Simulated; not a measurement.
# Bi3Ir3, a composed functional: a self-consistent calculation at fixed positions

Program: an electronic-structure code (development build), plane waves with its own PAW datasets. The cell is a known structure type with other elements put in, at an estimated volume. It was generated, and needn't be a real material.

## Input

Lengths are in Å, energies in eV and positions fractional. Keys for the starting density, mixing and convergence are left out.

```yaml
crystal:
  lattice:
    - [2.823804, 4.89097, 0.0]
    - [-2.823804, 4.89097, 0.0]
    - [0.0, 0.0, 4.674265]
  atoms:
    - { symbol: Bi, position: [0.5, 0.5, 0.0] }
    - { symbol: Bi, position: [0.5, 0.0, 0.0] }
    - { symbol: Bi, position: [0.0, 0.5, 0.0] }
    - { symbol: Ir, position: [0.0, 0.0, 0.0], spin: 1.0 }
    - { symbol: Ir, position: [0.3333, 0.3334, 0.5], spin: -1.0 }
    - { symbol: Ir, position: [0.6666, 0.6667, 0.5], spin: -1.0 }
kpoints:
  mp_grid: { grid: [4, 4, 4], shift: [0, 0, 0] }
magnetization:
  spin_polarized: true
scf:
  occupations: { method: fermi_dirac }
hamiltonian:
  pseudopotentials: { kind: paw }
  xc:
    exchange: hjs_pbesol
    correlation: pbesol
    exx: { coeff: 0.219, omega: 0.294 }
basis:
  ecutwfc: 420
```

## Result

- Free energy: -72323.0924 eV per cell, -12053.8487 eV per atom (its zero depends on the PAW datasets)
- Energy extrapolated to zero smearing: -72323.0061 eV per cell
- Valence electrons: 96
- k-points at the start of the run: 21
- Spin: collinear
- Total spin moment of the cell: about 1.9 μB

Electrons near each atom are the smooth valence density's integral over a sphere (radii in Å: Bi 1.40, Ir 1.40). The spheres may overlap, only waves up to 11 Å⁻¹ are summed, and the values aren't ionic charges. The spin moments are the program's own, from other spheres that don't overlap.

| Atom | Electrons | Spin moment, μB |
|---|---|---|
| Bi 1 | 13.20 | 0.02 |
| Bi 2 | 13.20 | 0.02 |
| Bi 3 | 13.20 | 0.02 |
| Ir 4 | 15.93 | 0.70 |
| Ir 5 | 15.90 | 0.42 |
| Ir 6 | 15.90 | 0.42 |

Long-wave Fourier components of the smooth valence density, as its integral over the cell times exp(-iG·r), in electrons:

| h k l | d, Å | Re | Im |
|---|---|---|---|
| 0 1 0 | 4.891 | -11.3 | 0.00 |
| 1 0 0 | 4.891 | -11.3 | 0.00 |
| 1 1 0 | 4.891 | -11.3 | 0.00 |
| 0 0 1 | 4.674 | 19.7 | 0.00 |
| 0 1 1 | 3.379 | 13.4 | 0.00 |
| 0 1 -1 | 3.379 | 13.4 | 0.00 |
| 1 0 1 | 3.379 | 13.4 | 0.00 |
| 1 0 -1 | 3.379 | 13.4 | 0.00 |
| 1 1 1 | 3.379 | 13.4 | 0.00 |
| 1 1 -1 | 3.379 | 13.4 | 0.00 |
| 1 -1 0 | 2.824 | 20.7 | 0.01 |
| 1 2 0 | 2.824 | 20.7 | -0.01 |
| 2 1 0 | 2.824 | 20.7 | 0.01 |
| 0 2 0 | 2.446 | 18.2 | 0.00 |

This state isn't known to be the ground state.
